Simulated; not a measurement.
# Cs2Be2Ag2Cl2, a composed functional: a self-consistent calculation at fixed positions

Program: an electronic-structure code (development build), plane waves with its own PAW datasets. The cell is a known structure type with other elements put in, then strained and with its atoms displaced. It was generated, and needn't be a real material.

## Input

Lengths are in Å, energies in eV and positions fractional. Keys for the starting density, mixing and convergence are left out.

```yaml
crystal:
  lattice:
    - [4.427356, 0.001964, -0.103298]
    - [2.210495, -7.087163, 7.6e-05]
    - [0.163321, 0.050455, -6.740239]
  atoms:
    - { symbol: Cs, position: [0.378364, 0.225243, 0.245998] }
    - { symbol: Cs, position: [0.605134, 0.784217, 0.726199] }
    - { symbol: Be, position: [0.290929, 0.403972, 0.765383] }
    - { symbol: Be, position: [0.71234, 0.598208, 0.24375] }
    - { symbol: Ag, position: [0.873779, 0.220018, 0.747059] }
    - { symbol: Ag, position: [0.103455, 0.772494, 0.251919] }
    - { symbol: Cl, position: [0.99342, 0.005321, 0.508765] }
    - { symbol: Cl, position: [5.5e-05, 0.988191, 0.998805] }
kpoints:
  mp_grid: { grid: [4, 3, 3], shift: [0.5, 0.0, 0.5] }
magnetization:
  spin_polarized: false
scf:
  occupations: { method: fermi_dirac }
  lower_state_search: "off"
hamiltonian:
  pseudopotentials: { kind: paw }
  xc: { exchange: rpbe, correlation: lyp }
basis:
  ecutwfc: 420
```

## Result

- Free energy: -28896.9027 eV per cell, -3612.1128 eV per atom (its zero depends on the PAW datasets)
- Energy extrapolated to zero smearing: -28896.8862 eV per cell
- Valence electrons: 74
- k-points at the start of the run: 18
- Spin: not polarised

Electrons near each atom are the smooth valence density's integral over a sphere (radii in Å: Cs 1.40, Be 1.31, Ag 1.40, Cl 1.28). The spheres may overlap, only waves up to 11 Å⁻¹ are summed, and the values aren't ionic charges.

| Atom | Electrons |
|---|---|
| Cs 1 | 6.74 |
| Cs 2 | 6.76 |
| Be 3 | 1.33 |
| Be 4 | 1.37 |
| Ag 5 | 18.29 |
| Ag 6 | 18.22 |
| Cl 7 | 6.52 |
| Cl 8 | 6.45 |

Long-wave Fourier components of the smooth valence density, as its integral over the cell times exp(-iG·r), in electrons:

| h k l | d, Å | Re | Im |
|---|---|---|---|
| 0 1 0 | 7.088 | 18.1 | 0.34 |
| 0 0 1 | 6.734 | -1.17 | 0.31 |
| 0 1 -1 | 4.918 | -22.4 | -1.75 |
| 0 1 1 | 4.846 | 21.7 | 1.06 |
| 1 0 0 | 4.223 | 24.8 | 1.47 |
| 1 1 0 | 4.222 | 25.0 | 2.49 |
| 1 0 1 | 3.661 | -22.9 | -2.11 |
| 1 1 1 | 3.645 | 21.9 | 2.98 |
| 0 2 0 | 3.544 | -24.9 | -0.47 |
| 1 1 -1 | 3.513 | -21.3 | -1.34 |
| 1 0 -1 | 3.500 | 22.4 | 0.60 |
| 0 0 2 | 3.367 | -27.7 | -1.73 |
| 1 -1 0 | 3.230 | -1.93 | -0.42 |
| 1 2 0 | 3.229 | -1.20 | -1.15 |

This state isn't known to be the ground state.
